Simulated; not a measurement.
# PdH3Eu, PBE +U with spin-orbit coupling: a self-consistent calculation at fixed positions

Program: an electronic-structure code (development build), plane waves with its own PAW datasets. The cell is strained, with displaced atoms. It was generated, and needn't be a real material.

## Input

Lengths are in Å, energies in eV and positions fractional. Keys for the starting density, mixing and convergence are left out.

```yaml
crystal:
  lattice:
    - [3.857534, 0.044025, -0.032938]
    - [0.044025, 3.778634, 0.088354]
    - [-0.032938, 0.088354, 3.640431]
  atoms:
    - { symbol: Pd, position: [0.018348, 0.964238, 0.915812] }
    - { symbol: H, position: [0.47412, 0.037379, 0.063017] }
    - { symbol: H, position: [0.022942, 0.513828, 0.003145] }
    - { symbol: H, position: [0.934428, 0.013162, 0.506149] }
    - { symbol: Eu, position: [0.489916, 0.480458, 0.519634] }
kpoints:
  mp_grid: { grid: [5, 5, 5], shift: [0.0, 0.0, 0.5] }
magnetization:
  noncollinear: true
  spin_orbit: true
scf:
  occupations: { method: fermi_dirac, width: 0.1099 }
hamiltonian:
  pseudopotentials: { kind: paw_fr }
  xc: pbe
  hubbard:
    projectors: all-electron-ortho-atomic
    sites: [{ species: Pd, l: d, u_eff: 4.44 }]
basis:
  ecutwfc: 420
```

## Result

- Free energy: -15793.2756 eV per cell, -3158.6551 eV per atom (its zero depends on the PAW datasets)
- Energy extrapolated to zero smearing: -15793.0878 eV per cell
- Valence electrons: 38
- k-points at the start of the run: 63
- Spin: spinor wavefunctions, with every site's spin moment under 0.01 μB

Electrons near each atom are the smooth valence density's integral over a sphere (radii in Å: Pd 1.40, H 0.66, Eu 1.40). The spheres may overlap, only waves up to 11 Å⁻¹ are summed, and the values aren't ionic charges.

| Atom | Electrons |
|---|---|
| Pd 1 | 17.78 |
| H 2 | 0.64 |
| H 3 | 0.66 |
| H 4 | 0.74 |
| Eu 5 | 14.72 |

Eigenvalues of the Hubbard occupation matrices (spin and orbital together):

- Pd 1 4d: 0.89 0.89 0.93 0.93 0.95 0.95 0.96 0.96 0.96 0.96

Long-wave Fourier components of the smooth valence density, as its integral over the cell times exp(-iG·r), in electrons:

| h k l | d, Å | Re | Im |
|---|---|---|---|
| 1 0 0 | 3.856 | 2.81 | -2.26 |
| 0 1 0 | 3.775 | 2.70 | 1.45 |
| 0 0 1 | 3.637 | 1.11 | 7.88 |
| 1 1 0 | 2.730 | 18.7 | 3.23 |
| 0 1 1 | 2.684 | 15.6 | 7.07 |
| 1 0 -1 | 2.671 | 16.4 | -5.48 |
| 1 -1 0 | 2.666 | 17.8 | -3.96 |
| 1 0 1 | 2.622 | 17.3 | 3.53 |
| 0 1 -1 | 2.558 | 17.0 | -0.90 |
| 1 1 1 | 2.206 | -1.47 | 4.89 |
| 1 -1 -1 | 2.200 | -2.66 | -7.51 |
| 1 1 -1 | 2.161 | -0.24 | -5.64 |
| 1 -1 1 | 2.104 | 0.14 | 2.51 |
| 2 0 0 | 1.928 | 13.3 | -0.58 |

A later search on this cell and these settings reached a state 1092 meV per atom lower, so the state above isn't the ground state.
